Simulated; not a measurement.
# Hg2Nd2, a composed functional: a self-consistent calculation at fixed positions

Program: an electronic-structure code (development build), plane waves with its own PAW datasets. The cell is disordered. It was generated, and needn't be a real material.

## Input

Lengths are in Å, energies in eV and positions fractional. Keys for the starting density, mixing and convergence are left out.

```yaml
crystal:
  lattice:
    - [5.81249, 0.345426, -1.272162]
    - [-0.10625, 5.067137, 0.484261]
    - [-0.560357, -0.975087, 4.02424]
  atoms:
    - { symbol: Hg, position: [0.09602, 0.049412, 0.502347] }
    - { symbol: Hg, position: [0.036363, 0.625235, 0.04467] }
    - { symbol: Nd, position: [0.491658, 0.762568, 0.926759] }
    - { symbol: Nd, position: [0.645868, 0.296237, 0.466117] }
kpoints:
  mp_grid: { grid: [3, 4, 5], shift: [0.0, 0.5, 0.5] }
magnetization:
  spin_polarized: false
scf:
  occupations: { method: fermi_dirac, width: 0.1024 }
  lower_state_search: "off"
hamiltonian:
  pseudopotentials: { kind: paw }
  xc: { exchange: rpbe, correlation: pbe }
basis:
  ecutwfc: 420
```

## Result

- Free energy: -42334.5686 eV per cell, -10583.6422 eV per atom (its zero depends on the PAW datasets)
- Energy extrapolated to zero smearing: -42333.9695 eV per cell
- Valence electrons: 68
- k-points at the start of the run: 30
- Spin: not polarised

Electrons near each atom are the smooth valence density's integral over a sphere (radii in Å: Hg 1.40, Nd 1.40). The spheres may overlap, only waves up to 11 Å⁻¹ are summed, and the values aren't ionic charges.

| Atom | Electrons |
|---|---|
| Hg 1 | 18.69 |
| Hg 2 | 18.69 |
| Nd 3 | 11.65 |
| Nd 4 | 11.63 |

Long-wave Fourier components of the smooth valence density, as the integral over the cell of the density times exp(-iG·r), in electrons:

| h k l | d, Å | Re | Im |
|---|---|---|---|
| 1 0 0 | 5.580 | 13.6 | -5.63 |
| 0 1 0 | 5.040 | 1.96 | 7.13 |
| 1 0 -1 | 3.885 | -1.68 | 4.73 |
| 0 0 1 | 3.875 | -1.25 | -1.87 |
| 1 -1 0 | 3.804 | -4.40 | -10.5 |
| 1 1 0 | 3.679 | 8.58 | -4.48 |
| 0 1 -1 | 3.305 | -17.5 | 23.1 |
| 1 1 -1 | 3.269 | -28.8 | 12.0 |
| 1 -1 -1 | 2.916 | -13.3 | 4.29 |
| 0 1 1 | 2.882 | -19.1 | 26.2 |
| 2 0 0 | 2.790 | 19.1 | -21.2 |
| 2 0 -1 | 2.772 | 15.3 | 11.9 |
| 1 0 1 | 2.761 | 0.07 | -5.54 |
| 1 -1 1 | 2.551 | -21.1 | 9.49 |

This state isn't known to be the ground state. Spin polarisation was switched off, and a magnetic state may lie much lower.
